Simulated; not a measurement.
# Ag3Ca3As3, r2SCAN: a self-consistent calculation at fixed positions

Program: an electronic-structure code (development build), plane waves with its own PAW datasets. The cell is disordered. It was generated, and needn't be a real material.

## Input

Lengths are in Å, energies in eV and positions fractional. Keys for the starting density, mixing and convergence are left out.

```yaml
crystal:
  lattice:
    - [6.257857, 0.077948, 0.710215]
    - [0.187614, 5.495466, -0.152733]
    - [0.629291, 0.305823, 6.050307]
  atoms:
    - { symbol: Ag, position: [0.8806, 0.152198, 0.821388] }
    - { symbol: Ag, position: [0.388847, 0.248797, 0.287119] }
    - { symbol: Ag, position: [0.698984, 0.494977, 0.492875] }
    - { symbol: Ca, position: [0.359549, 0.118518, 0.759703] }
    - { symbol: Ca, position: [0.809095, 0.997153, 0.377562] }
    - { symbol: Ca, position: [0.091151, 0.635023, 0.803561] }
    - { symbol: As, position: [0.568724, 0.48597, 0.926718] }
    - { symbol: As, position: [0.577075, 0.881774, 0.059631] }
    - { symbol: As, position: [0.119689, 0.619468, 0.325928] }
kpoints:
  mp_grid: { grid: [3, 4, 3], shift: [0.5, 0.5, 0.0] }
magnetization:
  spin_polarized: false
scf:
  occupations: { method: gaussian, width: 0.1889 }
  lower_state_search: "off"
hamiltonian:
  pseudopotentials: { kind: paw }
  xc: r2scan
basis:
  ecutwfc: 500
```

## Result

- Free energy: -42871.9121 eV per cell, -4763.5458 eV per atom (its zero depends on the PAW datasets)
- Energy extrapolated to zero smearing: -42871.8798 eV per cell
- Valence electrons: 132
- k-points at the start of the run: 18
- Spin: not polarised

Electrons near each atom are the smooth valence density's integral over a sphere (radii in Å: Ag 1.40, Ca 1.40, As 1.40). The spheres may overlap, only waves up to 11 Å⁻¹ are summed, and the values aren't ionic charges.

| Atom | Electrons |
|---|---|
| Ag 1 | 18.21 |
| Ag 2 | 18.20 |
| Ag 3 | 18.13 |
| Ca 4 | 8.58 |
| Ca 5 | 8.55 |
| Ca 6 | 8.44 |
| As 7 | 14.27 |
| As 8 | 14.27 |
| As 9 | 14.07 |

Long-wave Fourier components of the smooth valence density, as the integral over the cell of the density times exp(-iG·r), in electrons:

| h k l | d, Å | Re | Im |
|---|---|---|---|
| 1 0 0 | 6.146 | -15.4 | 16.4 |
| 0 0 1 | 5.947 | 2.05 | -2.63 |
| 0 1 0 | 5.495 | -11.4 | -13.3 |
| 1 0 1 | 4.822 | -24.7 | 12.2 |
| 1 1 0 | 4.177 | 3.53 | 11.8 |
| 0 1 1 | 4.071 | 21.4 | 6.41 |
| 1 -1 0 | 4.020 | 2.62 | -8.28 |
| 0 1 -1 | 4.002 | 7.11 | -0.81 |
| 1 0 -1 | 3.878 | 0.63 | -12.1 |
| 1 1 1 | 3.706 | 23.2 | 18.1 |
| 1 -1 1 | 3.547 | -5.75 | 19.8 |
| 1 1 -1 | 3.188 | -20.2 | -24.2 |
| 1 -1 -1 | 3.149 | 4.90 | 21.9 |
| 2 0 0 | 3.073 | 3.25 | -4.44 |

This state isn't known to be the ground state.
